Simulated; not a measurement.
# K4N4C4S4, a composed functional: a self-consistent calculation at fixed positions

Program: an electronic-structure code (development build), plane waves with its own PAW datasets. The cell matches entry 1010625 of the Crystallography Open Database, at 1.016 times its volume per atom.

## Input

Lengths are in Å, energies in eV and positions fractional. Keys for the starting density, mixing and convergence are left out.

```yaml
crystal:
  lattice:
    - [6.695545, 0.0, 0.0]
    - [0.0, 7.620455, 0.0]
    - [0.0, 0.0, 6.670412]
  atoms:
    - { symbol: K, position: [0.212, 0.0, 0.75] }
    - { symbol: K, position: [0.788, 0.5, 0.25] }
    - { symbol: K, position: [0.788, 0.0, 0.25] }
    - { symbol: K, position: [0.212, 0.5, 0.75] }
    - { symbol: "N", position: [0.08, 0.25, 0.4] }
    - { symbol: "N", position: [0.92, 0.25, 0.9] }
    - { symbol: "N", position: [0.08, 0.75, 0.1] }
    - { symbol: "N", position: [0.92, 0.75, 0.6] }
    - { symbol: C, position: [0.205, 0.25, 0.28] }
    - { symbol: C, position: [0.795, 0.25, 0.78] }
    - { symbol: C, position: [0.205, 0.75, 0.22] }
    - { symbol: C, position: [0.795, 0.75, 0.72] }
    - { symbol: S, position: [0.385, 0.25, 0.095] }
    - { symbol: S, position: [0.615, 0.25, 0.595] }
    - { symbol: S, position: [0.385, 0.75, 0.405] }
    - { symbol: S, position: [0.615, 0.75, 0.905] }
kpoints:
  mp_grid: { grid: [3, 3, 3], shift: [0.0, 0.0, 0.5] }
magnetization:
  spin_polarized: false
scf:
  occupations: { method: fermi_dirac }
  lower_state_search: "off"
hamiltonian:
  pseudopotentials: { kind: paw }
  xc: { exchange: r2scan, correlation: pbesol }
basis:
  ecutwfc: 500
```

## Result

- Free energy: -12378.9960 eV per cell, -773.6872 eV per atom (its zero depends on the PAW datasets)
- Energy extrapolated to zero smearing: -12378.9960 eV per cell
- Valence electrons: 96
- k-points at the start of the run: 8
- Spin: not polarised

Electrons near each atom are the smooth valence density's integral over a sphere (radii in Å: K 1.40, N 1.02, C 1.06, S 1.32). The spheres may overlap, only waves up to 11 Å⁻¹ are summed, and the values aren't ionic charges.

| Atom | Electrons |
|---|---|
| K 1 | 7.82 |
| K 2 | 7.82 |
| K 3 | 7.82 |
| K 4 | 7.82 |
| N 5 | 5.37 |
| N 6 | 5.37 |
| N 7 | 5.37 |
| N 8 | 5.37 |
| C 9 | 4.78 |
| C 10 | 4.78 |
| C 11 | 4.78 |
| C 12 | 4.78 |
| S 13 | 5.54 |
| S 14 | 5.54 |
| S 15 | 5.54 |
| S 16 | 5.54 |

Long-wave Fourier components of the smooth valence density, as its integral over the cell times exp(-iG·r), in electrons:

| h k l | d, Å | Re | Im |
|---|---|---|---|
| 1 0 0 | 6.696 | 12.2 | 0.00 |
| 1 0 1 | 4.726 | 3.47 | 0.00 |
| 1 0 -1 | 4.726 | -3.47 | 0.00 |
| 1 1 1 | 4.016 | -0.20 | 0.00 |
| 1 1 -1 | 4.016 | -0.20 | 0.00 |
| 1 -1 1 | 4.016 | 0.20 | 0.00 |
| 1 -1 -1 | 4.016 | 0.20 | 0.00 |
| 0 2 0 | 3.810 | -17.0 | 0.00 |
| 2 0 0 | 3.348 | -18.2 | 0.00 |
| 0 0 2 | 3.335 | -21.7 | 0.00 |
| 1 2 0 | 3.312 | -1.70 | 0.00 |
| 1 -2 0 | 3.312 | -1.70 | 0.00 |
| 0 1 2 | 3.055 | 6.42 | 0.00 |
| 0 1 -2 | 3.055 | -6.42 | 0.00 |

This state isn't known to be the ground state.
